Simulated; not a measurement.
# Ba2Cu3Br2O3, LDA +U: a self-consistent calculation at fixed positions

Program: an electronic-structure code (development build), plane waves with its own PAW datasets. The cell is a crystal's, with a point defect. It was generated, and needn't be a real material.

## Input

Lengths are in Å, energies in eV and positions fractional. Keys for the starting density, mixing and convergence are left out.

```yaml
crystal:
  lattice:
    - [-0.143014, 5.886046, 0.043435]
    - [5.647985, -0.143014, 0.043139]
    - [2.695801, 2.814443, -7.376241]
  atoms:
    - { symbol: Ba, position: [0.396589, 0.373667, 0.275922] }
    - { symbol: Ba, position: [0.628976, 0.631753, 0.738606] }
    - { symbol: Cu, position: [0.497893, 0.007334, 0.006936] }
    - { symbol: Cu, position: [0.998599, 0.493318, 0.036982] }
    - { symbol: Cu, position: [0.982179, 0.992639, 0.00135] }
    - { symbol: Br, position: [0.755236, 0.271037, 0.499961] }
    - { symbol: Br, position: [0.262005, 0.760707, 0.516208] }
    - { symbol: O, position: [0.284557, 0.277861, 0.993783] }
    - { symbol: O, position: [0.270211, 0.792682, 0.99011] }
    - { symbol: O, position: [0.743776, 0.225596, 0.020762] }
kpoints:
  mp_grid: { grid: [4, 4, 3], shift: [0.5, 0.0, 0.0] }
magnetization:
  spin_polarized: false
scf:
  occupations: { method: cold, width: 0.0157 }
hamiltonian:
  pseudopotentials: { kind: paw }
  xc: lda
  hubbard:
    projectors: all-electron-ortho-atomic
    sites: [{ species: Cu, l: d, u_eff: 4.54 }]
basis:
  ecutwfc: 420
```

## Result

- Free energy: -38281.9136 eV per cell, -3828.1914 eV per atom (its zero depends on the PAW datasets)
- Energy extrapolated to zero smearing: -38281.9136 eV per cell
- Valence electrons: 109
- k-points at the start of the run: 24
- Spin: not polarised

Electrons near each atom are the smooth valence density's integral over a sphere (radii in Å: Ba 1.40, Cu 1.40, Br 1.40, O 0.95). The spheres may overlap, only waves up to 11 Å⁻¹ are summed, and the values aren't ionic charges.

| Atom | Electrons |
|---|---|
| Ba 1 | 7.30 |
| Ba 2 | 7.32 |
| Cu 3 | 19.03 |
| Cu 4 | 18.32 |
| Cu 5 | 18.43 |
| Br 6 | 6.07 |
| Br 7 | 6.08 |
| O 8 | 5.50 |
| O 9 | 5.55 |
| O 10 | 5.54 |

Eigenvalues of the Hubbard occupation matrices (for one spin):

- Cu 3 3d: 0.84 0.98 0.99 1.00 1.00
- Cu 4 3d: 0.92 0.99 0.99 1.00 1.00
- Cu 5 3d: 0.90 0.99 0.99 1.00 1.00

Long-wave Fourier components of the smooth valence density, as its integral over the cell times exp(-iG·r), in electrons:

| h k l | d, Å | Re | Im |
|---|---|---|---|
| 0 0 1 | 7.418 | 56.9 | -4.53 |
| 1 0 0 | 5.496 | 4.69 | -2.81 |
| 1 0 1 | 5.437 | 9.02 | -6.22 |
| 0 1 0 | 5.302 | 9.00 | -6.17 |
| 0 1 1 | 5.246 | 9.27 | -2.79 |
| 1 -1 0 | 4.176 | -19.7 | -0.81 |
| 1 1 1 | 3.974 | -9.08 | 7.33 |
| 1 0 -1 | 3.814 | 19.3 | -0.32 |
| 1 0 2 | 3.756 | 21.9 | -10.7 |
| 0 1 -1 | 3.749 | 26.6 | -8.25 |
| 0 0 2 | 3.709 | 59.0 | -8.95 |
| 0 1 2 | 3.690 | 25.0 | -1.12 |
| 1 -1 1 | 3.640 | -13.8 | 5.15 |
| 1 -1 -1 | 3.638 | -12.7 | -3.66 |

This state isn't known to be the ground state.
